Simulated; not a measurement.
# ReO6Y2Zn, PBE +U: a self-consistent calculation at fixed positions

Program: an electronic-structure code (development build), plane waves with its own PAW datasets. The cell is a known structure type with other elements put in, at an estimated volume. It was generated, and needn't be a real material.

## Input

Lengths are in Å, energies in eV and positions fractional. Keys for the starting density, mixing and convergence are left out.

```yaml
crystal:
  lattice:
    - [0.0, 5.44386234, 0.0]
    - [5.44386234, 0.0, 0.0]
    - [2.72193167, 2.72193167, -3.90604555]
  atoms:
    - { symbol: Re, position: [0.5, 0.5, 0.0] }
    - { symbol: O, position: [0.257, 0.257, 0.486] }
    - { symbol: O, position: [0.743, 0.743, 0.514] }
    - { symbol: O, position: [0.2238, 0.2934, 0.0] }
    - { symbol: O, position: [0.2934, 0.7762, 0.0] }
    - { symbol: O, position: [0.7762, 0.7066, 0.0] }
    - { symbol: O, position: [0.7066, 0.2238, 0.0] }
    - { symbol: "Y", position: [0.75, 0.25, 0.5] }
    - { symbol: "Y", position: [0.25, 0.75, 0.5] }
    - { symbol: Zn, position: [0.0, 0.0, 0.0] }
kpoints:
  mp_grid: { grid: [4, 4, 5], shift: [0.5, 0.5, 0.0] }
magnetization:
  spin_polarized: false
scf:
  occupations: { method: fermi_dirac, width: 0.0125 }
hamiltonian:
  pseudopotentials: { kind: paw }
  xc: pbe
  hubbard:
    projectors: all-electron-ortho-atomic
    sites: [{ species: Re, l: d, u_eff: 2.59 }]
basis:
  ecutwfc: 420
```

## Result

- Free energy: -25290.9705 eV per cell, -2529.0970 eV per atom (its zero depends on the PAW datasets)
- Energy extrapolated to zero smearing: -25290.9694 eV per cell
- Valence electrons: 85
- k-points at the start of the run: 40
- Spin: not polarised

Electrons near each atom are the smooth valence density's integral over a sphere (radii in Å: Re 1.40, O 0.95, Y 1.40, Zn 1.40). The spheres may overlap, only waves up to 11 Å⁻¹ are summed, and the values aren't ionic charges.

| Atom | Electrons |
|---|---|
| Re 1 | 15.37 |
| O 2 | 5.78 |
| O 3 | 5.78 |
| O 4 | 5.80 |
| O 5 | 5.80 |
| O 6 | 5.80 |
| O 7 | 5.80 |
| Y 8 | 8.66 |
| Y 9 | 8.66 |
| Zn 10 | 12.17 |

Eigenvalues of the Hubbard occupation matrices (for one spin):

- Re 1 5d: 0.38 0.39 0.41 0.69 0.70

Long-wave Fourier components of the smooth valence density, as its integral over the cell times exp(-iG·r), in electrons:

| h k l | d, Å | Re | Im |
|---|---|---|---|
| 0 1 1 | 4.466 | -2.68 | 0.00 |
| 1 0 1 | 4.466 | -2.67 | 0.00 |
| 0 1 0 | 4.466 | -2.66 | 0.00 |
| 1 0 0 | 4.466 | -2.67 | 0.00 |
| 0 0 1 | 3.906 | 16.5 | 0.00 |
| 1 1 1 | 3.849 | 15.7 | 0.00 |
| 1 -1 0 | 3.849 | 15.6 | 0.00 |
| 1 1 2 | 2.742 | 15.6 | 0.00 |
| 1 1 0 | 2.742 | 15.6 | 0.00 |
| 1 -1 1 | 2.742 | 15.5 | 0.00 |
| 1 -1 -1 | 2.742 | 15.6 | 0.00 |
| 0 2 1 | 2.722 | 17.8 | 0.00 |
| 2 0 1 | 2.722 | 17.8 | 0.00 |
| 0 1 2 | 2.349 | 1.48 | 0.00 |

This state isn't known to be the ground state.
